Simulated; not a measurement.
# NiO2H2GeN2Be2, r2SCAN +U: a self-consistent calculation at fixed positions

Program: an electronic-structure code (development build), plane waves with its own PAW datasets. The cell is a stack of two films. It was generated, and needn't be a real material.

## Input

Lengths are in Å, energies in eV and positions fractional. Keys for the starting density, mixing and convergence are left out.

```yaml
crystal:
  lattice:
    - [4.858671, 0.021398, 0.00607]
    - [0.013419, 2.965556, -0.02354]
    - [0.007862, -0.048616, 6.255275]
  atoms:
    - { symbol: Ni, position: [0.147046, 0.181947, 0.073739] }
    - { symbol: O, position: [0.354578, 0.190869, 0.341588] }
    - { symbol: O, position: [0.921289, 0.689058, 0.215408] }
    - { symbol: H, position: [0.58751, 0.188871, 0.344112] }
    - { symbol: H, position: [0.680092, 0.683534, 0.210354] }
    - { symbol: Ge, position: [0.924175, 0.480045, 0.845661] }
    - { symbol: "N", position: [0.187784, 0.484273, 0.564113] }
    - { symbol: "N", position: [0.638671, 0.975412, 0.706358] }
    - { symbol: Be, position: [0.53478, 0.479021, 0.559698] }
    - { symbol: Be, position: [0.288304, 0.980149, 0.700415] }
kpoints:
  mp_grid: { grid: [4, 6, 3], shift: [0.5, 0.0, 0.0] }
magnetization:
  spin_polarized: true
scf:
  occupations: { method: fermi_dirac }
hamiltonian:
  pseudopotentials: { kind: paw }
  xc: r2scan
  hubbard:
    projectors: all-electron-ortho-atomic
    sites: [{ species: Ni, l: d, u_eff: 3.6 }]
basis:
  ecutwfc: 500
```

## Result

- Free energy: -12266.1993 eV per cell, -1226.6199 eV per atom (its zero depends on the PAW datasets)
- Energy extrapolated to zero smearing: -12266.1858 eV per cell
- Valence electrons: 60
- k-points at the start of the run: 36
- Spin: collinear
- Total spin moment of the cell: about 1.9 μB

Electrons near each atom are the smooth valence density's integral over a sphere (radii in Å: Ni 1.38, O 0.95, H 0.66, Ge 1.40, N 1.02, Be 1.31). The spheres may overlap, only waves up to 11 Å⁻¹ are summed, and the values aren't ionic charges. The spin moments are the program's own, from other spheres that don't overlap.

| Atom | Electrons | Spin moment, μB |
|---|---|---|
| Ni 1 | 18.07 | 1.09 |
| O 2 | 5.72 | 0.07 |
| O 3 | 5.66 | 0.09 |
| H 4 | 0.78 | 0.01 |
| H 5 | 0.69 | 0.00 |
| Ge 6 | 13.35 | 0.01 |
| N 7 | 4.90 | 0.25 |
| N 8 | 4.96 | 0.01 |
| Be 9 | 3.32 | 0.00 |
| Be 10 | 3.28 | 0.01 |

Eigenvalues of the Hubbard occupation matrices (spin up; spin down):

- Ni 1 3d: 0.94 0.96 0.98 0.99 0.99; 0.12 0.71 0.95 0.97 0.99

Long-wave Fourier components of the smooth valence density, as its integral over the cell times exp(-iG·r), in electrons:

| h k l | d, Å | Re | Im |
|---|---|---|---|
| 0 0 1 | 6.255 | 12.5 | -0.56 |
| 1 0 0 | 4.859 | 18.1 | -9.60 |
| 1 0 1 | 3.842 | 6.29 | -2.18 |
| 1 0 -1 | 3.832 | 26.6 | -2.98 |
| 0 0 2 | 3.127 | -2.52 | -4.58 |
| 0 1 0 | 2.965 | -3.72 | -13.3 |
| 0 1 -1 | 2.696 | 4.63 | -0.44 |
| 0 1 1 | 2.663 | -3.42 | -15.2 |
| 1 0 2 | 2.633 | -6.64 | -14.1 |
| 1 0 -2 | 2.627 | 11.5 | -9.87 |
| 1 1 0 | 2.541 | -23.4 | -7.91 |
| 1 -1 0 | 2.521 | 4.22 | -2.66 |
| 2 0 0 | 2.429 | 0.50 | -3.23 |
| 1 1 -1 | 2.364 | -6.27 | -15.4 |

This state isn't known to be the ground state.
